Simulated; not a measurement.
# YSb2Rh2, r2SCAN +U: a self-consistent calculation at fixed positions

Program: an electronic-structure code (development build), plane waves with its own PAW datasets. The cell is a known structure type with other elements put in, at an estimated volume. It was generated, and needn't be a real material.

## Input

Lengths are in Å, energies in eV and positions fractional. Keys for the starting density, mixing and convergence are left out.

```yaml
crystal:
  lattice:
    - [0.0, 4.449757, 0.0]
    - [4.449757, 0.0, 0.0]
    - [2.224878, 2.224878, -5.534812]
  atoms:
    - { symbol: "Y", position: [0.0, 0.0, 0.0] }
    - { symbol: Sb, position: [0.378, 0.378, 0.244] }
    - { symbol: Sb, position: [0.622, 0.622, 0.756] }
    - { symbol: Rh, position: [0.75, 0.25, 0.5] }
    - { symbol: Rh, position: [0.25, 0.75, 0.5] }
kpoints:
  mp_grid: { grid: [4, 4, 3], shift: [0.0, 0.0, 0.5] }
magnetization:
  spin_polarized: false
scf:
  occupations: { method: fermi_dirac }
  lower_state_search: "off"
hamiltonian:
  pseudopotentials: { kind: paw }
  xc: r2scan
  hubbard:
    projectors: all-electron-ortho-atomic
    sites: [{ species: Rh, l: d, u_eff: 2.49 }]
basis:
  ecutwfc: 500
```

## Result

- Free energy: -29688.9363 eV per cell, -5937.7873 eV per atom (its zero depends on the PAW datasets)
- Energy extrapolated to zero smearing: -29688.8747 eV per cell
- Valence electrons: 75
- k-points at the start of the run: 17
- Spin: not polarised

Electrons near each atom are the smooth valence density's integral over a sphere (radii in Å: Y 1.40, Sb 1.40, Rh 1.40). The spheres may overlap, only waves up to 11 Å⁻¹ are summed, and the values aren't ionic charges.

| Atom | Electrons |
|---|---|
| Y 1 | 8.65 |
| Sb 2 | 13.32 |
| Sb 3 | 13.32 |
| Rh 4 | 16.38 |
| Rh 5 | 16.38 |

Eigenvalues of the Hubbard occupation matrices (for one spin):

- Rh 4 4d: 0.84 0.86 0.86 0.88 0.89
- Rh 5 4d: 0.84 0.86 0.86 0.88 0.89

Long-wave Fourier components of the smooth valence density, as its integral over the cell times exp(-iG·r), in electrons:

| h k l | d, Å | Re | Im |
|---|---|---|---|
| 0 0 1 | 5.535 | -20.3 | 0.00 |
| 0 1 0 | 4.129 | -8.91 | 0.00 |
| 0 1 1 | 4.129 | -8.91 | 0.00 |
| 1 0 0 | 4.129 | -8.91 | 0.00 |
| 1 0 1 | 4.129 | -8.91 | 0.00 |
| 1 1 1 | 3.147 | 1.30 | 0.00 |
| 1 -1 0 | 3.147 | 1.31 | 0.00 |
| 0 1 2 | 2.840 | 16.0 | 0.00 |
| 0 1 -1 | 2.840 | 16.0 | 0.00 |
| 1 0 2 | 2.840 | 16.0 | 0.00 |
| 1 0 -1 | 2.840 | 16.0 | 0.00 |
| 0 0 2 | 2.767 | 8.16 | 0.00 |
| 1 1 0 | 2.735 | 25.1 | 0.00 |
| 1 1 2 | 2.735 | 25.1 | 0.00 |

This state isn't known to be the ground state.
